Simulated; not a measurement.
# Zr2Ge2In8, a composed functional: a self-consistent calculation at fixed positions

Program: an electronic-structure code (development build), plane waves with its own PAW datasets. The cell is a known structure type with other elements put in, then strained and with its atoms displaced. It was generated, and needn't be a real material.

## Input

Lengths are in Å, energies in eV and positions fractional. Keys for the starting density, mixing and convergence are left out.

```yaml
crystal:
  lattice:
    - [3.736312, -0.001558, 0.003149]
    - [1.871275, -7.490648, -0.021956]
    - [-0.008702, -0.032485, -10.364409]
  atoms:
    - { symbol: Zr, position: [0.312329, 0.296771, 0.207994] }
    - { symbol: Zr, position: [0.585309, 0.679331, 0.751375] }
    - { symbol: Ge, position: [0.170093, 0.549084, 0.024624] }
    - { symbol: Ge, position: [0.745896, 0.469894, 0.516553] }
    - { symbol: In, position: [0.036999, 0.040189, 0.267125] }
    - { symbol: In, position: [0.107246, 0.940769, 0.789636] }
    - { symbol: In, position: [0.890125, 0.194304, 0.031429] }
    - { symbol: In, position: [0.148656, 0.806984, 0.520298] }
    - { symbol: In, position: [0.7434, 0.55057, 0.293013] }
    - { symbol: In, position: [0.221542, 0.459291, 0.799999] }
    - { symbol: In, position: [0.318843, 0.286918, 0.475031] }
    - { symbol: In, position: [0.592067, 0.782598, 0.993187] }
kpoints:
  mp_grid: { grid: [5, 3, 2], shift: [0.5, 0.5, 0.0] }
magnetization:
  spin_polarized: false
scf:
  occupations: { method: fermi_dirac }
  lower_state_search: "off"
hamiltonian:
  pseudopotentials: { kind: paw }
  xc: { exchange: r2scan, correlation: pbe }
basis:
  ecutwfc: 500
```

## Result

- Free energy: -61875.4090 eV per cell, -5156.2841 eV per atom (its zero depends on the PAW datasets)
- Energy extrapolated to zero smearing: -61875.2943 eV per cell
- Valence electrons: 156
- k-points at the start of the run: 16
- Spin: not polarised

Electrons near each atom are the smooth valence density's integral over a sphere (radii in Å: Zr 1.40, Ge 1.40, In 1.40). The spheres may overlap, only waves up to 11 Å⁻¹ are summed, and the values aren't ionic charges.

| Atom | Electrons |
|---|---|
| Zr 1 | 10.44 |
| Zr 2 | 10.54 |
| Ge 3 | 13.22 |
| Ge 4 | 13.44 |
| In 5 | 11.58 |
| In 6 | 11.66 |
| In 7 | 11.59 |
| In 8 | 11.37 |
| In 9 | 11.63 |
| In 10 | 11.76 |
| In 11 | 11.76 |
| In 12 | 11.67 |

Long-wave Fourier components of the smooth valence density, as its integral over the cell times exp(-iG·r), in electrons:

| h k l | d, Å | Re | Im |
|---|---|---|---|
| 0 0 1 | 10.364 | 5.17 | -2.99 |
| 0 1 0 | 7.490 | -25.2 | 2.96 |
| 0 1 1 | 6.089 | -18.3 | 2.83 |
| 0 1 -1 | 6.053 | 28.7 | 5.61 |
| 0 0 2 | 5.182 | 9.48 | 5.67 |
| 0 1 2 | 4.274 | -15.2 | 0.42 |
| 0 1 -2 | 4.249 | -7.28 | -0.31 |
| 0 2 0 | 3.745 | 7.68 | 4.61 |
| 1 1 0 | 3.626 | 6.89 | -12.7 |
| 1 0 0 | 3.624 | 13.3 | -13.6 |
| 0 2 1 | 3.529 | -14.1 | -14.5 |
| 0 2 -1 | 3.515 | 10.1 | -17.2 |
| 0 0 3 | 3.455 | -9.46 | -5.33 |
| 1 0 -1 | 3.425 | -3.86 | 1.84 |

This state isn't known to be the ground state.
